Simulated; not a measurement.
# Cu2F2, a composed functional: a self-consistent calculation at fixed positions

Program: an electronic-structure code (development build), plane waves with its own PAW datasets. The cell is a known structure type with other elements put in, at an estimated volume. It was generated, and needn't be a real material.

## Input

Lengths are in Å, energies in eV and positions fractional. Keys for the starting density, mixing and convergence are left out.

```yaml
crystal:
  lattice:
    - [2.42090793, 1.79037228, 0.0]
    - [2.42090793, -1.79037228, 0.0]
    - [0.82685371, 0.0, -5.24155272]
  atoms:
    - { symbol: Cu, position: [0.5, 0.0, 0.0], spin: 1.0 }
    - { symbol: Cu, position: [0.0, 0.5, 0.5], spin: 1.0 }
    - { symbol: F, position: [0.4521, 0.5479, 0.75] }
    - { symbol: F, position: [0.5479, 0.4521, 0.25] }
kpoints:
  mp_grid: { grid: [4, 4, 2], shift: [0, 0, 0] }
magnetization:
  spin_polarized: true
scf:
  occupations: { method: fermi_dirac }
hamiltonian:
  pseudopotentials: { kind: paw }
  xc:
    exchange: pbe
    correlation: pbe
    exx: { coeff: 0.195, omega: 0.128 }
basis:
  ecutwfc: 420
```

## Result

The hybrid ran on the mesh above. Its free energy and density were then corrected to a 6×6×4 mesh, by adding the change that a PBE run showed between the two meshes.

- Free energy: -14863.0578 eV per cell, -3715.7644 eV per atom (its zero depends on the PAW datasets)
- Valence electrons: 52
- k-points at the start of the run: 14
- Spin: collinear, with every site's spin moment under 0.01 μB

Electrons near each atom are the smooth valence density's integral over a sphere (radii in Å: Cu 1.40, F 0.96). The spheres may overlap, only waves up to 11 Å⁻¹ are summed, and the values aren't ionic charges.

| Atom | Electrons |
|---|---|
| Cu 1 | 18.73 |
| Cu 2 | 18.73 |
| F 3 | 6.78 |
| F 4 | 6.78 |

Long-wave Fourier components of the smooth valence density, as its integral over the cell times exp(-iG·r), in electrons:

| h k l | d, Å | Re | Im |
|---|---|---|---|
| 0 1 0 | 2.866 | -10.1 | 0.00 |
| 1 0 0 | 2.866 | -10.1 | 0.00 |
| 0 0 2 | 2.621 | 17.4 | 0.00 |
| 0 1 1 | 2.620 | 24.5 | 0.00 |
| 1 0 1 | 2.620 | -24.5 | 0.00 |
| 0 1 -1 | 2.421 | 29.1 | 0.00 |
| 1 0 -1 | 2.421 | -29.1 | 0.00 |
| 1 1 0 | 2.391 | -16.7 | 0.00 |
| 0 1 2 | 2.031 | 7.75 | 0.00 |
| 1 0 2 | 2.031 | 7.75 | 0.00 |
| 1 1 2 | 1.922 | -30.0 | 0.00 |
| 0 1 -2 | 1.850 | 7.03 | 0.00 |
| 1 0 -2 | 1.850 | 7.03 | 0.00 |
| 1 -1 0 | 1.790 | -15.4 | 0.00 |

This state isn't known to be the ground state.
